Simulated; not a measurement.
# Pb2Ni3S2, PBE with spin-orbit coupling: a self-consistent calculation at fixed positions

Program: an electronic-structure code (development build), plane waves with its own PAW datasets. The cell is strained, with displaced atoms. It was generated, and needn't be a real material.

## Input

Lengths are in Å, energies in eV and positions fractional. Keys for the starting density, mixing and convergence are left out.

```yaml
crystal:
  lattice:
    - [2.806906, -1.746554, -4.680257]
    - [0.076141, 3.157114, -4.514834]
    - [2.56776, 1.696403, 4.551541]
  atoms:
    - { symbol: Pb, position: [0.027674, 0.952157, 0.961046] }
    - { symbol: Pb, position: [0.543037, 0.478343, 0.557229] }
    - { symbol: Ni, position: [0.466305, 0.945591, 0.439322] }
    - { symbol: Ni, position: [0.987758, 0.502114, 0.483888] }
    - { symbol: Ni, position: [0.993887, 0.049521, 0.507162] }
    - { symbol: S, position: [0.302245, 0.245526, 0.825028] }
    - { symbol: S, position: [0.740373, 0.683728, 0.114508] }
kpoints:
  mp_grid: { grid: [4, 4, 4], shift: [0.0, 0.5, 0.5] }
magnetization:
  noncollinear: true
  spin_orbit: true
scf:
  occupations: { method: fermi_dirac }
hamiltonian:
  pseudopotentials: { kind: paw_fr }
  xc: pbe
basis:
  ecutwfc: 420
```

## Result

- Free energy: -43214.9202 eV per cell, -6173.5600 eV per atom (its zero depends on the PAW datasets)
- Energy extrapolated to zero smearing: -43214.8590 eV per cell
- Valence electrons: 94
- k-points at the start of the run: 32
- Spin: spinor wavefunctions, with every site's spin moment under 0.01 μB

Electrons near each atom are the smooth valence density's integral over a sphere (radii in Å: Pb 1.40, Ni 1.38, S 1.32). The spheres may overlap, only waves up to 11 Å⁻¹ are summed, and the values aren't ionic charges.

| Atom | Electrons |
|---|---|
| Pb 1 | 12.16 |
| Pb 2 | 12.18 |
| Ni 3 | 17.75 |
| Ni 4 | 17.92 |
| Ni 5 | 18.06 |
| S 6 | 5.58 |
| S 7 | 5.52 |

Long-wave Fourier components of the smooth valence density, as its integral over the cell times exp(-iG·r), in electrons:

| h k l | d, Å | Re | Im |
|---|---|---|---|
| 1 1 -1 | 4.575 | 13.9 | 2.41 |
| 1 0 0 | 4.564 | 14.7 | -0.33 |
| 0 1 0 | 4.536 | 12.1 | 1.95 |
| 0 0 1 | 4.394 | -40.4 | 0.23 |
| 1 0 -1 | 4.053 | -3.53 | -4.41 |
| 1 1 0 | 3.899 | -1.56 | -13.7 |
| 0 1 -1 | 3.793 | -3.63 | 7.46 |
| 2 1 -1 | 2.863 | 6.41 | -5.46 |
| 1 -1 0 | 2.801 | 3.00 | -2.49 |
| 0 1 1 | 2.760 | 6.13 | 0.33 |
| 1 2 -1 | 2.754 | 4.55 | 18.0 |
| 1 1 -2 | 2.739 | 1.60 | 2.70 |
| 1 0 1 | 2.685 | -0.25 | 1.81 |
| 2 0 -1 | 2.455 | -38.1 | -4.53 |

This state isn't known to be the ground state.
